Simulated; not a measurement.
# Cs4Ge2S8, a composed functional: a self-consistent calculation at fixed positions

Program: an electronic-structure code (development build), plane waves with its own PAW datasets. The cell is strained, with displaced atoms. It was generated, and needn't be a real material.

## Input

Lengths are in Å, energies in eV and positions fractional. Keys for the starting density, mixing and convergence are left out.

```yaml
crystal:
  lattice:
    - [-0.019331, 7.103267, 0.09163]
    - [7.512077, -3.570955, 0.044174]
    - [-2.24572, 3.453997, -7.827505]
  atoms:
    - { symbol: Cs, position: [0.162926, 0.042041, 0.710418] }
    - { symbol: Cs, position: [0.843233, 0.959705, 0.277635] }
    - { symbol: Cs, position: [0.415382, 0.67608, 0.841317] }
    - { symbol: Cs, position: [0.596152, 0.334099, 0.159227] }
    - { symbol: Ge, position: [0.169642, 0.621083, 0.313001] }
    - { symbol: Ge, position: [0.831966, 0.361656, 0.693145] }
    - { symbol: S, position: [0.312544, 0.89689, 0.267337] }
    - { symbol: S, position: [0.701108, 0.092583, 0.722656] }
    - { symbol: S, position: [0.127935, 0.352516, 0.11916] }
    - { symbol: S, position: [0.874594, 0.642763, 0.889709] }
    - { symbol: S, position: [0.29607, 0.63451, 0.467487] }
    - { symbol: S, position: [0.157675, 0.371327, 0.53437] }
    - { symbol: S, position: [0.670264, 0.367074, 0.536981] }
    - { symbol: S, position: [0.815986, 0.623201, 0.463761] }
kpoints:
  mp_grid: { grid: [3, 3, 3], shift: [0.0, 0.5, 0.0] }
magnetization:
  spin_polarized: false
scf:
  occupations: { method: gaussian, width: 0.0927 }
  lower_state_search: "off"
hamiltonian:
  pseudopotentials: { kind: paw }
  xc: { exchange: r2scan, correlation: pbesol }
basis:
  ecutwfc: 500
```

## Result

- Free energy: -38680.7363 eV per cell, -2762.9097 eV per atom (its zero depends on the PAW datasets)
- Energy extrapolated to zero smearing: -38680.7363 eV per cell
- Valence electrons: 112
- k-points at the start of the run: 14
- Spin: not polarised

Electrons near each atom are the smooth valence density's integral over a sphere (radii in Å: Cs 1.40, Ge 1.40, S 1.32). The spheres may overlap, only waves up to 11 Å⁻¹ are summed, and the values aren't ionic charges.

| Atom | Electrons |
|---|---|
| Cs 1 | 6.71 |
| Cs 2 | 6.71 |
| Cs 3 | 6.71 |
| Cs 4 | 6.71 |
| Ge 5 | 13.94 |
| Ge 6 | 13.64 |
| S 7 | 5.35 |
| S 8 | 5.44 |
| S 9 | 5.40 |
| S 10 | 5.34 |
| S 11 | 5.84 |
| S 12 | 5.42 |
| S 13 | 5.51 |
| S 14 | 5.38 |

Long-wave Fourier components of the smooth valence density, as its integral over the cell times exp(-iG·r), in electrons:

| h k l | d, Å | Re | Im |
|---|---|---|---|
| 0 0 1 | 7.844 | -18.6 | -0.17 |
| 0 1 0 | 7.192 | -22.7 | -0.68 |
| 0 1 -1 | 6.264 | -6.50 | -0.55 |
| 1 0 0 | 6.205 | 12.7 | 0.32 |
| 1 -1 1 | 6.151 | 13.9 | -0.79 |
| 1 -1 0 | 5.722 | -23.3 | 1.54 |
| 1 0 1 | 5.593 | -24.2 | 0.72 |
| 0 1 1 | 4.679 | 20.0 | 1.54 |
| 1 0 -1 | 4.365 | 11.3 | 0.76 |
| 1 -1 2 | 4.271 | 8.98 | -2.61 |
| 1 -2 1 | 4.098 | 8.03 | -0.24 |
| 1 1 0 | 4.080 | 11.9 | -0.40 |
| 0 1 -2 | 3.948 | 19.7 | 2.78 |
| 0 0 2 | 3.922 | -21.0 | -0.60 |

This state isn't known to be the ground state.
